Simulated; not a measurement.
# Pb2SrGa2, a composed functional: a self-consistent calculation at fixed positions

Program: an electronic-structure code (development build), plane waves with its own PAW datasets. The cell is a known structure type with other elements put in, at an estimated volume. It was generated, and needn't be a real material.

## Input

Lengths are in Å, energies in eV and positions fractional. Keys for the starting density, mixing and convergence are left out.

```yaml
crystal:
  lattice:
    - [0.0, 4.841537, 0.0]
    - [4.841537, 0.0, 0.0]
    - [2.420769, 2.420769, -5.546986]
  atoms:
    - { symbol: Pb, position: [0.375, 0.375, 0.25] }
    - { symbol: Pb, position: [0.625, 0.625, 0.75] }
    - { symbol: Sr, position: [0.0, 0.0, 0.0] }
    - { symbol: Ga, position: [0.75, 0.25, 0.5] }
    - { symbol: Ga, position: [0.25, 0.75, 0.5] }
kpoints:
  mp_grid: { grid: [4, 4, 3], shift: [0.0, 0.0, 0.0] }
magnetization:
  spin_polarized: false
scf:
  occupations: { method: fermi_dirac }
  lower_state_search: "off"
hamiltonian:
  pseudopotentials: { kind: paw }
  xc: { exchange: b88, correlation: pbe }
basis:
  ecutwfc: 420
```

## Result

- Free energy: -35043.1474 eV per cell, -7008.6295 eV per atom (its zero depends on the PAW datasets)
- Energy extrapolated to zero smearing: -35043.0807 eV per cell
- Valence electrons: 64
- k-points at the start of the run: 17
- Spin: not polarised

Electrons near each atom are the smooth valence density's integral over a sphere (radii in Å: Pb 1.40, Sr 1.40, Ga 1.40). The spheres may overlap, only waves up to 11 Å⁻¹ are summed, and the values aren't ionic charges.

| Atom | Electrons |
|---|---|
| Pb 1 | 12.23 |
| Pb 2 | 12.23 |
| Sr 3 | 8.04 |
| Ga 4 | 12.02 |
| Ga 5 | 12.02 |

Long-wave Fourier components of the smooth valence density, as its integral over the cell times exp(-iG·r), in electrons:

| h k l | d, Å | Re | Im |
|---|---|---|---|
| 0 0 1 | 5.547 | -15.5 | 0.00 |
| 0 1 0 | 4.437 | -7.94 | 0.00 |
| 0 1 1 | 4.437 | -7.94 | 0.00 |
| 1 0 0 | 4.437 | -7.94 | 0.00 |
| 1 0 1 | 4.437 | -7.94 | 0.00 |
| 1 1 1 | 3.424 | 2.82 | 0.00 |
| 1 -1 0 | 3.424 | 2.80 | 0.00 |
| 0 1 2 | 2.939 | 14.8 | 0.00 |
| 1 0 2 | 2.939 | 14.8 | 0.00 |
| 0 1 -1 | 2.939 | 14.8 | 0.00 |
| 1 0 -1 | 2.939 | 14.8 | 0.00 |
| 1 -1 1 | 2.913 | 22.3 | 0.00 |
| 1 -1 -1 | 2.913 | 22.3 | 0.00 |
| 1 1 0 | 2.913 | 22.3 | 0.00 |

This state isn't known to be the ground state.
